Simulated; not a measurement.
# HoAg, r2SCAN: a self-consistent calculation at fixed positions

Program: an electronic-structure code (development build), plane waves with its own PAW datasets. The cell is a known structure type with other elements put in, then strained and with its atoms displaced. It was generated, and needn't be a real material.

## Input

Lengths are in Å, energies in eV and positions fractional. Keys for the starting density, mixing and convergence are left out.

```yaml
crystal:
  lattice:
    - [3.582058, -0.021803, -0.008059]
    - [-0.021803, 3.691898, -0.011805]
    - [-0.008059, -0.011805, 3.599853]
  atoms:
    - { symbol: Ho, position: [0.001775, 0.01283, 0.007187] }
    - { symbol: Ag, position: [0.510877, 0.513274, 0.489451] }
kpoints:
  mp_grid: { grid: [5, 5, 5], shift: [0.5, 0.5, 0.0] }
magnetization:
  spin_polarized: false
scf:
  occupations: { method: fermi_dirac }
  lower_state_search: standard
hamiltonian:
  pseudopotentials: { kind: paw }
  xc: r2scan
basis:
  ecutwfc: 500
```

## Result

- Free energy: -18932.5950 eV per cell, -9466.2975 eV per atom (its zero depends on the PAW datasets)
- Energy extrapolated to zero smearing: -18932.4020 eV per cell
- Valence electrons: 40
- k-points at the start of the run: 63
- Spin: not polarised

Electrons near each atom are the smooth valence density's integral over a sphere (radii in Å: Ho 1.40, Ag 1.40). The spheres may overlap, only waves up to 11 Å⁻¹ are summed, and the values aren't ionic charges.

| Atom | Electrons |
|---|---|
| Ho 1 | 18.88 |
| Ag 2 | 18.15 |

Long-wave Fourier components of the smooth valence density, as the integral over the cell of the density times exp(-iG·r), in electrons:

| h k l | d, Å | Re | Im |
|---|---|---|---|
| 0 1 0 | 3.692 | 0.89 | -0.03 |
| 0 0 1 | 3.600 | 0.91 | -1.63 |
| 1 0 0 | 3.582 | 0.90 | 0.80 |
| 1 -1 0 | 2.586 | 23.3 | 1.01 |
| 0 1 -1 | 2.586 | 23.1 | -2.09 |
| 0 1 1 | 2.569 | 23.1 | -1.70 |
| 1 1 0 | 2.555 | 22.9 | -2.77 |
| 1 0 -1 | 2.545 | 22.9 | -1.07 |
| 1 0 1 | 2.533 | 22.9 | -0.69 |
| 1 -1 1 | 2.102 | 1.26 | -0.47 |
| 1 -1 -1 | 2.099 | 1.18 | 1.60 |
| 1 1 -1 | 2.091 | 1.43 | 1.43 |
| 1 1 1 | 2.076 | 1.17 | -0.61 |
| 0 2 0 | 1.846 | 15.7 | -2.59 |

This state isn't known to be the ground state. Spin polarisation was switched off, and a magnetic state may lie much lower.
